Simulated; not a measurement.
# B2Fe4, a composed functional: a self-consistent calculation at fixed positions

Program: an electronic-structure code (development build), plane waves with its own PAW datasets. The cell matches entry 1511153 of the Crystallography Open Database, at 1.032 times its volume per atom.

## Input

Lengths are in Å, energies in eV and positions fractional. Keys for the starting density, mixing and convergence are left out.

```yaml
crystal:
  lattice:
    - [-2.581739, 2.581739, 2.147153]
    - [2.581739, -2.581739, 2.147153]
    - [2.581739, 2.581739, -2.147153]
  atoms:
    - { symbol: B, position: [0.25, 0.25, 0.0] }
    - { symbol: B, position: [0.75, 0.75, 0.0] }
    - { symbol: Fe, position: [0.6661, 0.1661, 0.8322] }
    - { symbol: Fe, position: [0.1661, 0.3339, 0.5] }
    - { symbol: Fe, position: [0.3339, 0.8339, 0.1678] }
    - { symbol: Fe, position: [0.8339, 0.6661, 0.5] }
kpoints:
  mp_grid: { grid: [3, 3, 3], shift: [0, 0, 0] }
magnetization:
  spin_polarized: false
scf:
  occupations: { method: cold, width: 0.1281 }
hamiltonian:
  pseudopotentials: { kind: paw }
  xc:
    exchange: pbe
    correlation: pbe
    exx: [{ coeff: 0.235, omega: 0.706 }, { coeff: 0.036 }]
basis:
  ecutwfc: 420
```

## Result

The hybrid ran on the mesh above. Its free energy and density were then corrected to a 5×5×5 mesh, by adding the change that a PBE run showed between the two meshes.

- Free energy: -18224.5442 eV per cell, -3037.4240 eV per atom (its zero depends on the PAW datasets)
- Valence electrons: 70
- k-points at the start of the run: 6
- Spin: not polarised

Electrons near each atom are the smooth valence density's integral over a sphere (radii in Å: B 1.15, Fe 1.40). The spheres may overlap, only waves up to 11 Å⁻¹ are summed, and the values aren't ionic charges.

| Atom | Electrons |
|---|---|
| B 1 | 2.99 |
| B 2 | 2.99 |
| Fe 3 | 16.20 |
| Fe 4 | 16.20 |
| Fe 5 | 16.20 |
| Fe 6 | 16.20 |

Long-wave Fourier components of the smooth valence density, as its integral over the cell times exp(-iG·r), in electrons:

| h k l | d, Å | Re | Im |
|---|---|---|---|
| 0 0 1 | 3.651 | -9.31 | 0.00 |
| 1 -1 0 | 3.651 | -9.31 | 0.00 |
| 1 -1 1 | 2.582 | -18.6 | 0.00 |
| 1 -1 -1 | 2.582 | -18.6 | 0.00 |
| 1 1 -1 | 2.147 | 34.4 | 0.00 |
| 0 1 1 | 2.034 | 25.5 | 0.00 |
| 0 1 -2 | 2.034 | -25.5 | 0.00 |
| 1 0 1 | 2.034 | -25.5 | 0.00 |
| 1 0 -2 | 2.034 | 25.5 | 0.00 |
| 1 -2 0 | 2.034 | -25.5 | 0.00 |
| 1 -2 1 | 2.034 | 25.5 | 0.00 |
| 2 -1 0 | 2.034 | 25.5 | 0.00 |
| 2 -1 -1 | 2.034 | -25.5 | 0.00 |
| 0 2 -1 | 1.851 | -8.43 | 0.00 |

This state isn't known to be the ground state.
